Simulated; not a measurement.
# Rh3YB2, PBE: a self-consistent calculation at fixed positions

Program: an electronic-structure code (development build), plane waves with its own PAW datasets. The cell is disordered. It was generated, and needn't be a real material.

## Input

Lengths are in Å, energies in eV and positions fractional. Keys for the starting density, mixing and convergence are left out.

```yaml
crystal:
  lattice:
    - [3.463458, -0.3123, 0.193204]
    - [-0.220965, 4.089877, -0.126367]
    - [0.69323, -1.156267, 5.868338]
  atoms:
    - { symbol: Rh, position: [0.577115, 0.126151, 0.857175] }
    - { symbol: Rh, position: [0.137462, 0.909286, 0.260352] }
    - { symbol: Rh, position: [0.183105, 0.552373, 0.851164] }
    - { symbol: "Y", position: [0.771544, 0.42827, 0.499382] }
    - { symbol: B, position: [0.690604, 0.75708, 0.984889] }
    - { symbol: B, position: [0.579616, 0.621534, 0.226513] }
kpoints:
  mp_grid: { grid: [5, 5, 3], shift: [0.0, 0.0, 0.0] }
magnetization:
  spin_polarized: false
scf:
  occupations: { method: fermi_dirac }
  lower_state_search: "off"
hamiltonian:
  pseudopotentials: { kind: paw }
  xc: pbe
basis:
  ecutwfc: 420
```

## Result

- Free energy: -23366.7476 eV per cell, -3894.4579 eV per atom (its zero depends on the PAW datasets)
- Energy extrapolated to zero smearing: -23366.6821 eV per cell
- Valence electrons: 68
- k-points at the start of the run: 38
- Spin: not polarised

Electrons near each atom are the smooth valence density's integral over a sphere (radii in Å: Rh 1.40, Y 1.40, B 1.15). The spheres may overlap, only waves up to 11 Å⁻¹ are summed, and the values aren't ionic charges.

| Atom | Electrons |
|---|---|
| Rh 1 | 16.65 |
| Rh 2 | 16.63 |
| Rh 3 | 16.98 |
| Y 4 | 9.37 |
| B 5 | 3.63 |
| B 6 | 3.22 |

Long-wave Fourier components of the smooth valence density, as its integral over the cell times exp(-iG·r), in electrons:

| h k l | d, Å | Re | Im |
|---|---|---|---|
| 0 0 1 | 5.788 | 11.2 | 6.57 |
| 0 1 0 | 3.967 | 0.14 | 2.24 |
| 0 1 -1 | 3.642 | -7.80 | 12.8 |
| 1 0 0 | 3.403 | 0.85 | -5.89 |
| 1 0 1 | 3.160 | -9.15 | -16.3 |
| 0 1 1 | 2.996 | 12.6 | -9.46 |
| 0 0 2 | 2.894 | -10.6 | 21.3 |
| 1 -1 1 | 2.776 | -19.3 | -7.72 |
| 1 0 -1 | 2.749 | -1.35 | 3.48 |
| 1 -1 0 | 2.731 | -15.1 | -8.63 |
| 0 1 -2 | 2.609 | -12.7 | -5.21 |
| 1 1 0 | 2.456 | 5.75 | 9.53 |
| 1 0 2 | 2.400 | 0.38 | 9.02 |
| 1 -1 2 | 2.324 | -2.04 | -8.93 |

This state isn't known to be the ground state.
